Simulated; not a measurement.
# In4Ho8, PBE: a self-consistent calculation at fixed positions

Program: an electronic-structure code (development build), plane waves with its own PAW datasets. The cell matches entry 1541159 of the Crystallography Open Database, at 0.989 times its volume per atom.

## Input

Lengths are in Å, energies in eV and positions fractional. Keys for the starting density, mixing and convergence are left out.

```yaml
crystal:
  lattice:
    - [5.28031164, 0.0, 6.60337841]
    - [-2.64015582, 4.5728794, 0.0]
    - [5.28031164, 0.0, -6.60337841]
  atoms:
    - { symbol: In, position: [0.29165, 0.6667, 0.04165] }
    - { symbol: In, position: [0.79165, 0.6667, 0.54165] }
    - { symbol: In, position: [0.2083, 0.3333, 0.4583] }
    - { symbol: In, position: [0.7083, 0.3333, 0.9583] }
    - { symbol: Ho, position: [0.0, 0.0, 0.0], spin: 4.0 }
    - { symbol: Ho, position: [0.5, 0.0, 0.5], spin: -4.0 }
    - { symbol: Ho, position: [0.25, 0.0, 0.75], spin: 4.0 }
    - { symbol: Ho, position: [0.75, 0.0, 0.25], spin: -4.0 }
    - { symbol: Ho, position: [0.04165, 0.6667, 0.29165], spin: 4.0 }
    - { symbol: Ho, position: [0.54165, 0.6667, 0.79165], spin: -4.0 }
    - { symbol: Ho, position: [0.4583, 0.3333, 0.2083], spin: 4.0 }
    - { symbol: Ho, position: [0.9583, 0.3333, 0.7083], spin: -4.0 }
kpoints:
  mp_grid: { grid: [3, 4, 3], shift: [0.5, 0.0, 0.5] }
magnetization:
  spin_polarized: true
scf:
  occupations: { method: fermi_dirac, width: 0.0156 }
hamiltonian:
  pseudopotentials: { kind: paw }
  xc: pbe
basis:
  ecutwfc: 420
```

## Result

- Free energy: -112949.9411 eV per cell, -9412.4951 eV per atom (its zero depends on the PAW datasets)
- Energy extrapolated to zero smearing: -112949.9182 eV per cell
- Valence electrons: 220
- k-points at the start of the run: 19
- Spin: collinear

Electrons near each atom are the smooth valence density's integral over a sphere (radii in Å: In 1.40, Ho 1.40). The spheres may overlap, only waves up to 11 Å⁻¹ are summed, and the values aren't ionic charges. The spin moments are the program's own, from other spheres that don't overlap.

| Atom | Electrons | Spin moment, μB |
|---|---|---|
| In 1 | 11.63 | 0.00 |
| In 2 | 11.63 | 0.00 |
| In 3 | 11.63 | 0.00 |
| In 4 | 11.63 | 0.00 |
| Ho 5 | 18.90 | 3.52 |
| Ho 6 | 18.90 | -3.52 |
| Ho 7 | 18.90 | 3.52 |
| Ho 8 | 18.90 | -3.52 |
| Ho 9 | 18.92 | 3.57 |
| Ho 10 | 18.92 | -3.57 |
| Ho 11 | 18.92 | 3.57 |
| Ho 12 | 18.92 | -3.57 |

Long-wave Fourier components of the smooth valence density, as its integral over the cell times exp(-iG·r), in electrons:

| h k l | d, Å | Re | Im |
|---|---|---|---|
| 1 0 1 | 4.573 | 13.5 | -0.02 |
| 1 -1 1 | 4.573 | 13.5 | -0.02 |
| 0 1 0 | 4.573 | 13.5 | 0.00 |
| 0 0 2 | 3.759 | -22.0 | 0.00 |
| 0 1 -2 | 3.759 | 22.0 | -0.02 |
| 2 0 0 | 3.759 | 22.0 | 0.01 |
| 2 -1 0 | 3.759 | -22.0 | -0.01 |
| 1 1 -1 | 3.759 | -22.0 | 0.01 |
| 1 -1 -1 | 3.759 | 22.0 | 0.01 |
| 2 0 -2 | 3.302 | -33.0 | 0.00 |
| 1 0 -3 | 2.677 | 87.9 | -0.02 |
| 1 1 -3 | 2.677 | 87.9 | -0.02 |
| 3 0 -1 | 2.677 | 87.9 | 0.02 |
| 3 -1 -1 | 2.677 | 87.9 | 0.02 |

A later search on this cell and these settings reached a state 2.6 meV per atom lower, so the state above isn't the ground state. An open f shell has many self-consistent states, and a run often ends in a higher one.
